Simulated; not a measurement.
# RuF6, BLYP with spin-orbit coupling: a self-consistent calculation at fixed positions

Program: an electronic-structure code (development build), plane waves with its own PAW datasets. The cell is a crystal's, with a point defect. It was generated, and needn't be a real material. It carries a charge of -2 e.

## Input

Lengths are in Å, energies in eV and positions fractional. Keys for the starting density, mixing and convergence are left out.

```yaml
crystal:
  lattice:
    - [-0.025046, -2.794076, 4.116702]
    - [2.306609, -1.607649, -4.125091]
    - [3.121157, 1.616735, 4.098283]
  atoms:
    - { symbol: Ru, position: [0.527741, 0.501421, 0.493594], spin: 2, spin_axis: [0.57808, 0.29944, 0.75905] }
    - { symbol: F, position: [0.400994, 0.908042, 0.741049] }
    - { symbol: F, position: [0.080474, 0.240665, 0.749182] }
    - { symbol: F, position: [0.746452, 0.601281, 0.749652] }
    - { symbol: F, position: [0.592214, 0.099769, 0.24727] }
    - { symbol: F, position: [0.907014, 0.759693, 0.253544] }
    - { symbol: F, position: [0.272156, 0.411815, 0.252429] }
kpoints:
  mp_grid: { grid: [5, 5, 4], shift: [0.0, 0.5, 0.5] }
magnetization:
  noncollinear: true
  spin_orbit: true
scf:
  occupations: { method: fermi_dirac }
hamiltonian:
  pseudopotentials: { kind: paw_fr }
  xc: blyp
total_charge: -2
basis:
  ecutwfc: 420
```

## Result

- Free energy: -10748.3118 eV per cell, -1535.4731 eV per atom (its zero depends on the PAW datasets)
- Energy extrapolated to zero smearing: -10748.2369 eV per cell
- Valence electrons: 60
- k-points at the start of the run: 100
- Spin: spinor wavefunctions
- Total spin moment of the cell: about (-0.3, 1.9, 0.6) μB

Electrons near each atom are the smooth valence density's integral over a sphere (radii in Å: Ru 1.40, F 0.96). The spheres may overlap, only waves up to 11 Å⁻¹ are summed, and the values aren't ionic charges. The spin moments are the program's own, under a smooth weight round each atom that overlaps its neighbours', so an atom can show some of a neighbour's spin and they needn't add up to the total.

| Atom | Electrons | Spin moment (x, y, z), μB |
|---|---|---|
| Ru 1 | 15.59 | -0.19, 1.18, 0.39 |
| F 2 | 6.68 | -0.01, 0.10, 0.03 |
| F 3 | 6.68 | -0.01, 0.09, 0.03 |
| F 4 | 6.74 | -0.04, 0.23, 0.07 |
| F 5 | 6.72 | -0.03, 0.16, 0.05 |
| F 6 | 6.72 | -0.02, 0.15, 0.05 |
| F 7 | 6.71 | -0.03, 0.15, 0.05 |

Long-wave Fourier components of the smooth valence density, as the integral over the cell of the density times exp(-iG·r), in electrons:

| h k l | d, Å | Re | Im |
|---|---|---|---|
| 0 0 1 | 4.590 | -12.8 | -0.45 |
| 0 1 0 | 4.118 | -10.9 | 0.23 |
| 1 -1 1 | 4.115 | -12.1 | 0.87 |
| 1 0 0 | 4.103 | -12.1 | 2.19 |
| 1 -1 0 | 3.676 | 13.1 | -2.15 |
| 0 1 -1 | 3.644 | 12.2 | -1.32 |
| 1 0 1 | 3.638 | 11.9 | -0.08 |
| 0 1 1 | 2.696 | 7.11 | 0.38 |
| 1 0 -1 | 2.690 | 7.44 | -2.54 |
| 1 -1 2 | 2.682 | 6.51 | 0.54 |
| 1 -2 1 | 2.496 | -6.21 | -1.74 |
| 2 -1 1 | 2.488 | -8.90 | -2.64 |
| 1 1 0 | 2.479 | -5.05 | -1.13 |
| 1 -1 -1 | 2.332 | -6.64 | 1.95 |

This state isn't known to be the ground state.
